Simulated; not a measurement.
# La2Al2O6, r2SCAN: a self-consistent calculation at fixed positions

Program: an electronic-structure code (development build), plane waves with its own PAW datasets. The cell is strained, with displaced atoms. It was generated, and needn't be a real material.

## Input

Lengths are in Å, energies in eV and positions fractional. Keys for the starting density, mixing and convergence are left out.

```yaml
crystal:
  lattice:
    - [2.744993, 1.584756, 4.467088]
    - [-2.744817, 1.584665, 4.467012]
    - [1.0e-05, -3.169302, 4.467008]
  atoms:
    - { symbol: La, position: [0.248166, 0.243064, 0.25226] }
    - { symbol: La, position: [0.728938, 0.760045, 0.76465] }
    - { symbol: Al, position: [0.99372, 0.980107, 0.008094] }
    - { symbol: Al, position: [0.504609, 0.507936, 0.484115] }
    - { symbol: O, position: [0.785293, 0.738193, 0.255275] }
    - { symbol: O, position: [0.281081, 0.775708, 0.708625] }
    - { symbol: O, position: [0.753673, 0.25896, 0.781347] }
    - { symbol: O, position: [0.251698, 0.254168, 0.753607] }
    - { symbol: O, position: [0.760238, 0.192601, 0.297549] }
    - { symbol: O, position: [0.267201, 0.776816, 0.205871] }
kpoints:
  mp_grid: { grid: [4, 4, 4], shift: [0.0, 0.0, 0.0] }
magnetization:
  spin_polarized: false
scf:
  occupations: { method: fermi_dirac }
  lower_state_search: "off"
hamiltonian:
  pseudopotentials: { kind: paw }
  xc: r2scan
basis:
  ecutwfc: 500
```

## Result

- Free energy: -17041.0093 eV per cell, -1704.1009 eV per atom (its zero depends on the PAW datasets)
- Energy extrapolated to zero smearing: -17041.0093 eV per cell
- Valence electrons: 64
- k-points at the start of the run: 36
- Spin: not polarised

Electrons near each atom are the smooth valence density's integral over a sphere (radii in Å: La 1.40, Al 1.40, O 0.95). The spheres may overlap, only waves up to 11 Å⁻¹ are summed, and the values aren't ionic charges.

| Atom | Electrons |
|---|---|
| La 1 | 8.09 |
| La 2 | 8.13 |
| Al 3 | 4.11 |
| Al 4 | 3.10 |
| O 5 | 5.85 |
| O 6 | 5.80 |
| O 7 | 5.79 |
| O 8 | 5.76 |
| O 9 | 5.79 |
| O 10 | 5.82 |

Long-wave Fourier components of the smooth valence density, as the integral over the cell of the density times exp(-iG·r), in electrons:

| h k l | d, Å | Re | Im |
|---|---|---|---|
| 1 0 0 | 4.481 | -0.81 | 0.02 |
| 0 1 0 | 4.481 | 3.58 | 0.36 |
| 0 0 1 | 4.480 | 0.03 | 0.02 |
| 1 1 1 | 4.467 | 2.25 | -0.23 |
| 1 0 1 | 3.877 | 0.62 | -2.89 |
| 0 1 1 | 3.877 | 0.84 | -0.78 |
| 1 1 0 | 3.877 | 0.22 | -1.78 |
| 1 -1 0 | 2.745 | -1.16 | 0.89 |
| 1 0 -1 | 2.745 | -1.12 | 1.67 |
| 0 1 -1 | 2.745 | -2.12 | 2.01 |
| 2 1 1 | 2.739 | -0.96 | 2.85 |
| 1 2 1 | 2.739 | -1.18 | -1.62 |
| 1 1 2 | 2.739 | -0.53 | -0.15 |
| 1 -1 -1 | 2.341 | 0.85 | -0.15 |

This state isn't known to be the ground state.
